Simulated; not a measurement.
# CaPdZr2F11, r2SCAN: a self-consistent calculation at fixed positions

Program: an electronic-structure code (development build), plane waves with its own PAW datasets. The cell is a known structure type with other elements put in, then strained and with its atoms displaced. It was generated, and needn't be a real material.

## Input

Lengths are in Å, energies in eV and positions fractional. Keys for the starting density, mixing and convergence are left out.

```yaml
crystal:
  lattice:
    - [4.470267, 3.452151, -0.007556]
    - [4.506164, -3.500562, 0.031423]
    - [3.380387, 0.022048, -7.073862]
  atoms:
    - { symbol: Ca, position: [0.000696, 0.983557, 0.007832] }
    - { symbol: Pd, position: [0.001649, 0.988831, 0.511471] }
    - { symbol: Zr, position: [0.518366, 0.492145, 0.757165] }
    - { symbol: Zr, position: [0.478369, 0.499713, 0.237893] }
    - { symbol: F, position: [0.511556, 0.503186, 0.507487] }
    - { symbol: F, position: [0.34407, 0.66002, 0.004642] }
    - { symbol: F, position: [0.663686, 0.332103, 0.992299] }
    - { symbol: F, position: [0.259539, 0.238399, 0.352574] }
    - { symbol: F, position: [0.750509, 0.76106, 0.640676] }
    - { symbol: F, position: [0.275224, 0.269145, 0.894586] }
    - { symbol: F, position: [0.7233, 0.737863, 0.116385] }
    - { symbol: F, position: [0.218907, 0.797653, 0.685913] }
    - { symbol: F, position: [0.198967, 0.775078, 0.311435] }
    - { symbol: F, position: [0.789617, 0.198006, 0.314576] }
    - { symbol: F, position: [0.808117, 0.227485, 0.671156] }
kpoints:
  mp_grid: { grid: [4, 4, 3], shift: [0.0, 0.0, 0.0] }
magnetization:
  spin_polarized: false
scf:
  occupations: { method: methfessel_paxton, width: 0.1844 }
  lower_state_search: "off"
hamiltonian:
  pseudopotentials: { kind: paw }
  xc: r2scan
basis:
  ecutwfc: 500
```

## Result

- Free energy: -26122.7533 eV per cell, -1741.5169 eV per atom (its zero depends on the PAW datasets)
- Energy extrapolated to zero smearing: -26122.7470 eV per cell
- Valence electrons: 129
- k-points at the start of the run: 26
- Spin: not polarised

Electrons near each atom are the smooth valence density's integral over a sphere (radii in Å: Ca 1.40, Pd 1.40, Zr 1.40, F 0.96). The spheres may overlap, only waves up to 11 Å⁻¹ are summed, and the values aren't ionic charges.

| Atom | Electrons |
|---|---|
| Ca 1 | 8.40 |
| Pd 2 | 17.67 |
| Zr 3 | 10.55 |
| Zr 4 | 10.37 |
| F 5 | 6.82 |
| F 6 | 6.82 |
| F 7 | 6.80 |
| F 8 | 6.79 |
| F 9 | 6.81 |
| F 10 | 6.82 |
| F 11 | 6.82 |
| F 12 | 6.77 |
| F 13 | 6.78 |
| F 14 | 6.73 |
| F 15 | 6.80 |

Long-wave Fourier components of the smooth valence density, as its integral over the cell times exp(-iG·r), in electrons:

| h k l | d, Å | Re | Im |
|---|---|---|---|
| 0 0 1 | 7.082 | -9.16 | 0.39 |
| 0 1 0 | 5.316 | -2.31 | 1.46 |
| 1 0 0 | 5.241 | -3.21 | 0.15 |
| 0 1 1 | 4.948 | -13.7 | -0.60 |
| 1 0 1 | 4.941 | -17.4 | -0.75 |
| 1 1 1 | 4.432 | -9.54 | 2.20 |
| 1 1 0 | 4.054 | 54.4 | 1.51 |
| 0 1 -1 | 3.785 | -10.8 | -0.27 |
| 1 0 -1 | 3.734 | -8.83 | -1.71 |
| 0 0 2 | 3.541 | 6.88 | -4.34 |
| 1 1 2 | 3.517 | 3.74 | -2.94 |
| 1 -1 0 | 3.476 | 35.6 | -1.47 |
| 1 0 2 | 3.423 | 37.1 | -0.82 |
| 0 1 2 | 3.406 | 38.8 | -1.20 |

This state isn't known to be the ground state.
